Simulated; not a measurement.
# Pd4I2Ca4, r2SCAN0: a self-consistent calculation at fixed positions

Program: an electronic-structure code (development build), plane waves with its own PAW datasets. The cell is a known structure type with other elements put in, at an estimated volume. It was generated, and needn't be a real material.

## Input

Lengths are in Å, energies in eV and positions fractional. Keys for the starting density, mixing and convergence are left out.

```yaml
crystal:
  lattice:
    - [-5.354794, 0.0, 2.974276]
    - [0.0, 0.0, 5.948551]
    - [0.0, 8.193468, 2.974276]
  atoms:
    - { symbol: Pd, position: [0.82116, 0.56043, 0.25272] }
    - { symbol: Pd, position: [0.17884, 0.63431, 0.74728] }
    - { symbol: Pd, position: [0.67884, 0.63159, 0.75272] }
    - { symbol: Pd, position: [0.32116, 0.06315, 0.24728] }
    - { symbol: I, position: [0.0, 0.3574, 0.0] }
    - { symbol: I, position: [0.5, 0.6074, 0.5] }
    - { symbol: Ca, position: [0.83136, 0.97979, 0.40606] }
    - { symbol: Ca, position: [0.16864, 0.21721, 0.59394] }
    - { symbol: Ca, position: [0.66864, 0.06115, 0.90606] }
    - { symbol: Ca, position: [0.33136, 0.63585, 0.09394] }
kpoints:
  mp_grid: { grid: [2, 2, 1], shift: [0, 0, 0] }
magnetization:
  spin_polarized: false
scf:
  occupations: { method: fermi_dirac, width: 0.0711 }
hamiltonian:
  pseudopotentials: { kind: paw }
  xc: r2scan0
basis:
  ecutwfc: 500
```

## Result

The hybrid ran on the mesh above. Its free energy and density were then corrected to a 4×4×3 mesh, by adding the change that an r2SCAN run showed between the two meshes.

- Free energy: -50286.3881 eV per cell, -5028.6388 eV per atom (its zero depends on the PAW datasets)
- Valence electrons: 146
- k-points at the start of the run: 3
- Spin: not polarised

Electrons near each atom are the smooth valence density's integral over a sphere (radii in Å: Pd 1.40, I 1.40, Ca 1.40). The spheres may overlap, only waves up to 11 Å⁻¹ are summed, and the values aren't ionic charges.

| Atom | Electrons |
|---|---|
| Pd 1 | 17.35 |
| Pd 2 | 17.35 |
| Pd 3 | 17.35 |
| Pd 4 | 17.35 |
| I 5 | 15.19 |
| I 6 | 15.19 |
| Ca 7 | 8.29 |
| Ca 8 | 8.29 |
| Ca 9 | 8.29 |
| Ca 10 | 8.29 |

Long-wave Fourier components of the smooth valence density, as its integral over the cell times exp(-iG·r), in electrons:

| h k l | d, Å | Re | Im |
|---|---|---|---|
| 0 1 0 | 4.957 | -28.6 | 16.8 |
| 0 1 1 | 4.957 | -16.8 | -28.6 |
| 1 1 0 | 4.957 | -16.8 | -28.6 |
| 1 1 1 | 4.957 | -28.6 | 16.8 |
| 1 0 1 | 4.482 | 13.8 | 0.00 |
| 1 0 -1 | 4.482 | 13.8 | 0.00 |
| 0 0 2 | 4.097 | -21.6 | 0.00 |
| 0 1 2 | 3.766 | 5.04 | -9.79 |
| 0 1 -1 | 3.766 | 9.80 | 5.03 |
| 1 1 2 | 3.766 | 9.79 | 5.04 |
| 1 1 -1 | 3.766 | 5.03 | -9.80 |
| 1 0 2 | 3.254 | -20.5 | 0.00 |
| 1 0 -2 | 3.254 | 20.5 | 0.00 |
| 1 -1 0 | 3.009 | 2.58 | 5.40 |

This state isn't known to be the ground state.
